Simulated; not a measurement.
# Ga2In2, r2SCAN: a self-consistent calculation at fixed positions

Program: an electronic-structure code (development build), plane waves with its own PAW datasets. The cell is a known structure type with other elements put in, at an estimated volume. It was generated, and needn't be a real material.

## Input

Lengths are in Å, energies in eV and positions fractional. Keys for the starting density, mixing and convergence are left out.

```yaml
crystal:
  lattice:
    - [4.596633, 0.0, 0.0]
    - [0.0, 4.596633, 0.0]
    - [0.0, 0.0, 4.40795]
  atoms:
    - { symbol: Ga, position: [0.0, 0.5, 0.5] }
    - { symbol: Ga, position: [0.5, 0.0, 0.5] }
    - { symbol: In, position: [0.0, 0.0, 0.0] }
    - { symbol: In, position: [0.5, 0.5, 0.0] }
kpoints:
  mp_grid: { grid: [4, 4, 4], shift: [0.0, 0.0, 0.0] }
magnetization:
  spin_polarized: false
scf:
  occupations: { method: fermi_dirac }
  lower_state_search: "off"
hamiltonian:
  pseudopotentials: { kind: paw }
  xc: r2scan
basis:
  ecutwfc: 500
```

## Result

- Free energy: -18803.7041 eV per cell, -4700.9260 eV per atom (its zero depends on the PAW datasets)
- Energy extrapolated to zero smearing: -18803.6663 eV per cell
- Valence electrons: 52
- k-points at the start of the run: 18
- Spin: not polarised

Electrons near each atom are the smooth valence density's integral over a sphere (radii in Å: Ga 1.40, In 1.40). The spheres may overlap, only waves up to 11 Å⁻¹ are summed, and the values aren't ionic charges.

| Atom | Electrons |
|---|---|
| Ga 1 | 11.74 |
| Ga 2 | 11.74 |
| In 3 | 11.43 |
| In 4 | 11.43 |

Long-wave Fourier components of the smooth valence density, as its integral over the cell times exp(-iG·r), in electrons:

| h k l | d, Å | Re | Im |
|---|---|---|---|
| 0 0 1 | 4.408 | -1.88 | 0.00 |
| 1 1 0 | 3.250 | -2.76 | 0.00 |
| 1 -1 0 | 3.250 | -2.76 | 0.00 |
| 1 1 1 | 2.616 | 29.9 | 0.00 |
| 1 1 -1 | 2.616 | 29.9 | 0.00 |
| 1 -1 1 | 2.616 | 29.9 | 0.00 |
| 1 -1 -1 | 2.616 | 29.9 | 0.00 |
| 0 2 0 | 2.298 | 26.7 | 0.00 |
| 2 0 0 | 2.298 | 26.7 | 0.00 |
| 0 0 2 | 2.204 | 25.7 | 0.00 |
| 0 2 1 | 2.038 | -4.31 | 0.00 |
| 0 2 -1 | 2.038 | -4.31 | 0.00 |
| 2 0 1 | 2.038 | -4.31 | 0.00 |
| 2 0 -1 | 2.038 | -4.31 | 0.00 |

This state isn't known to be the ground state.
